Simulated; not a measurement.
# PrTbSe2, PBE: a self-consistent calculation at fixed positions

Program: an electronic-structure code (development build), plane waves with its own PAW datasets. The cell is a known structure type with other elements put in, then strained and with its atoms displaced. It was generated, and needn't be a real material.

## Input

Lengths are in Å, energies in eV and positions fractional. Keys for the starting density, mixing and convergence are left out.

```yaml
crystal:
  lattice:
    - [4.030803, -0.010677, 0.031711]
    - [-2.024648, 3.598208, 0.011597]
    - [-1.961396, 1.260027, 7.304391]
  atoms:
    - { symbol: Pr, position: [0.000768, 0.997619, 0.997248] }
    - { symbol: Tb, position: [0.482911, 0.50871, 0.493228] }
    - { symbol: Se, position: [0.229809, 0.769359, 0.708818] }
    - { symbol: Se, position: [0.782445, 0.2098, 0.299819] }
kpoints:
  mp_grid: { grid: [5, 5, 3], shift: [0.0, 0.0, 0.0] }
magnetization:
  spin_polarized: false
scf:
  occupations: { method: fermi_dirac }
  lower_state_search: "off"
hamiltonian:
  pseudopotentials: { kind: paw }
  xc: pbe
basis:
  ecutwfc: 420
```

## Result

- Free energy: -27817.9890 eV per cell, -6954.4973 eV per atom (its zero depends on the PAW datasets)
- Energy extrapolated to zero smearing: -27817.3524 eV per cell
- Valence electrons: 64
- k-points at the start of the run: 38
- Spin: not polarised

Electrons near each atom are the smooth valence density's integral over a sphere (radii in Å: Pr 1.40, Tb 1.40, Se 1.40). The spheres may overlap, only waves up to 11 Å⁻¹ are summed, and the values aren't ionic charges.

| Atom | Electrons |
|---|---|
| Pr 1 | 10.38 |
| Tb 2 | 17.02 |
| Se 3 | 15.15 |
| Se 4 | 15.20 |

Long-wave Fourier components of the smooth valence density, as its integral over the cell times exp(-iG·r), in electrons:

| h k l | d, Å | Re | Im |
|---|---|---|---|
| 0 0 1 | 7.310 | -14.6 | -0.31 |
| 0 0 2 | 3.655 | -0.17 | 2.51 |
| 0 1 0 | 3.537 | -1.72 | 1.12 |
| 1 -1 -1 | 3.475 | -7.72 | -1.69 |
| 1 0 0 | 3.475 | -2.20 | -1.58 |
| 0 1 1 | 3.430 | -4.11 | -0.85 |
| 1 -1 0 | 3.360 | -2.89 | 4.22 |
| 1 0 -1 | 3.320 | -4.17 | 0.94 |
| 0 1 -1 | 2.984 | 36.4 | 0.65 |
| 1 0 1 | 2.983 | 36.6 | 0.52 |
| 1 -1 -2 | 2.956 | 38.0 | -0.45 |
| 0 1 2 | 2.801 | 1.84 | 0.01 |
| 1 -1 1 | 2.755 | 6.46 | -3.85 |
| 1 0 -2 | 2.711 | 2.10 | -0.31 |

This state isn't known to be the ground state.
